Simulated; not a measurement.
# Ru2Hf2, r2SCANh: a self-consistent calculation at fixed positions

Program: an electronic-structure code (development build), plane waves with its own PAW datasets. The cell is strained, with displaced atoms. It was generated, and needn't be a real material.

## Input

Lengths are in Å, energies in eV and positions fractional. Keys for the starting density, mixing and convergence are left out.

```yaml
crystal:
  lattice:
    - [3.154795, -0.048219, -3.185217]
    - [-0.02947, 3.136298, 0.018749]
    - [3.174134, -0.010721, 3.204555]
  atoms:
    - { symbol: Ru, position: [0.994965, 0.500758, 0.50591], spin: 2.0 }
    - { symbol: Ru, position: [0.507596, 0.514497, 0.984937], spin: 2.0 }
    - { symbol: Hf, position: [0.004564, 0.983171, 0.995024] }
    - { symbol: Hf, position: [0.509052, 0.024089, 0.49924] }
kpoints:
  mp_grid: { grid: [2, 4, 2], shift: [0, 0, 0] }
magnetization:
  spin_polarized: true
scf:
  occupations: { method: fermi_dirac, width: 0.0161 }
hamiltonian:
  pseudopotentials: { kind: paw }
  xc: r2scanh
basis:
  ecutwfc: 500
```

## Result

The hybrid ran on the mesh above. Its free energy and density were then corrected to a 4×6×4 mesh, by adding the change that an r2SCAN run showed between the two meshes.

- Free energy: -43246.0463 eV per cell, -10811.5116 eV per atom (its zero depends on the PAW datasets)
- Valence electrons: 84
- k-points at the start of the run: 12
- Spin: collinear
- Total spin moment of the cell: about 0.0 μB

Electrons near each atom are the smooth valence density's integral over a sphere (radii in Å: Ru 1.40, Hf 1.40). The spheres may overlap, only waves up to 11 Å⁻¹ are summed, and the values aren't ionic charges. The spin moments are the program's own, from other spheres that don't overlap.

| Atom | Electrons | Spin moment, μB |
|---|---|---|
| Ru 1 | 15.49 | 0.27 |
| Ru 2 | 15.48 | 0.27 |
| Hf 3 | 24.29 | -0.04 |
| Hf 4 | 24.30 | -0.04 |

Long-wave Fourier components of the smooth valence density, as its integral over the cell times exp(-iG·r), in electrons:

| h k l | d, Å | Re | Im |
|---|---|---|---|
| 0 0 1 | 4.510 | -0.06 | 2.26 |
| 1 0 0 | 4.482 | 0.03 | 1.62 |
| 1 0 -1 | 3.195 | 15.8 | -1.46 |
| 1 0 1 | 3.164 | 15.6 | -1.32 |
| 0 1 0 | 3.136 | 15.4 | 0.16 |
| 1 -1 0 | 2.596 | -0.08 | -3.52 |
| 0 1 -1 | 2.581 | 0.28 | 5.39 |
| 0 1 1 | 2.569 | 0.01 | 4.03 |
| 1 1 0 | 2.544 | 0.21 | 3.02 |
| 0 0 2 | 2.255 | 41.3 | 1.79 |
| 1 -1 -1 | 2.251 | 41.1 | -0.88 |
| 1 -1 1 | 2.248 | 41.1 | 0.89 |
| 2 0 0 | 2.241 | 41.0 | -2.56 |
| 1 1 -1 | 2.225 | 40.2 | -3.39 |

This state isn't known to be the ground state.
